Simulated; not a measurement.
# Co4N2Te2CuAg, a composed functional: a self-consistent calculation at fixed positions

Program: an electronic-structure code (development build), plane waves with its own PAW datasets. The cell is a stack of two films. It was generated, and needn't be a real material.

## Input

Lengths are in Å, energies in eV and positions fractional. Keys for the starting density, mixing and convergence are left out.

```yaml
crystal:
  lattice:
    - [3.012823, 0.059847, -0.035514]
    - [0.086719, 4.239015, -0.061877]
    - [-0.137997, -0.165932, 11.975794]
  atoms:
    - { symbol: Co, position: [0.254451, 0.30002, 0.242714] }
    - { symbol: Co, position: [0.725347, 0.164164, 0.057239] }
    - { symbol: Co, position: [0.317495, 0.664333, 0.042921] }
    - { symbol: Co, position: [0.76912, 0.830728, 0.239874] }
    - { symbol: "N", position: [0.22423, 0.01623, 0.150823] }
    - { symbol: "N", position: [0.787649, 0.482383, 0.361108] }
    - { symbol: Te, position: [0.845833, 0.547673, 0.839291] }
    - { symbol: Cu, position: [0.763927, 0.999922, 0.672543] }
    - { symbol: Ag, position: [0.298075, 0.545164, 0.653288] }
    - { symbol: Te, position: [0.336507, 0.01376, 0.517346] }
kpoints:
  mp_grid: { grid: [6, 4, 2], shift: [0.0, 0.0, 0.0] }
magnetization:
  spin_polarized: false
scf:
  occupations: { method: cold, width: 0.0114 }
  lower_state_search: "off"
hamiltonian:
  pseudopotentials: { kind: paw }
  xc: { exchange: r2scan, correlation: pbesol }
basis:
  ecutwfc: 500
```

## Result

- Free energy: -49562.7897 eV per cell, -4956.2790 eV per atom (its zero depends on the PAW datasets)
- Energy extrapolated to zero smearing: -49562.7896 eV per cell
- Valence electrons: 148
- k-points at the start of the run: 28
- Spin: not polarised

Electrons near each atom are the smooth valence density's integral over a sphere (radii in Å: Co 1.39, N 1.02, Te 1.40, Cu 1.40, Ag 1.40). The spheres may overlap, only waves up to 11 Å⁻¹ are summed, and the values aren't ionic charges.

| Atom | Electrons |
|---|---|
| Co 1 | 17.52 |
| Co 2 | 16.81 |
| Co 3 | 16.63 |
| Co 4 | 16.83 |
| N 5 | 5.27 |
| N 6 | 4.46 |
| Te 7 | 14.15 |
| Cu 8 | 19.06 |
| Ag 9 | 18.50 |
| Te 10 | 14.30 |

Long-wave Fourier components of the smooth valence density, as its integral over the cell times exp(-iG·r), in electrons:

| h k l | d, Å | Re | Im |
|---|---|---|---|
| 0 0 1 | 11.970 | 6.76 | -4.92 |
| 0 0 2 | 5.985 | -16.4 | -42.5 |
| 0 1 0 | 4.235 | 4.74 | 4.82 |
| 0 1 -1 | 4.028 | -2.70 | 9.71 |
| 0 0 3 | 3.990 | 19.7 | 8.82 |
| 0 1 1 | 3.958 | -20.6 | -7.61 |
| 0 1 -2 | 3.503 | 7.50 | 19.1 |
| 0 1 2 | 3.413 | 6.09 | -20.9 |
| 1 0 0 | 3.010 | -6.71 | 3.06 |
| 0 0 4 | 2.992 | 13.8 | -6.69 |
| 0 1 -3 | 2.945 | -3.17 | 4.05 |
| 1 0 -1 | 2.935 | 9.70 | 6.98 |
| 1 0 1 | 2.904 | -5.30 | 10.5 |
| 0 1 3 | 2.865 | -6.55 | 2.74 |

This state isn't known to be the ground state.
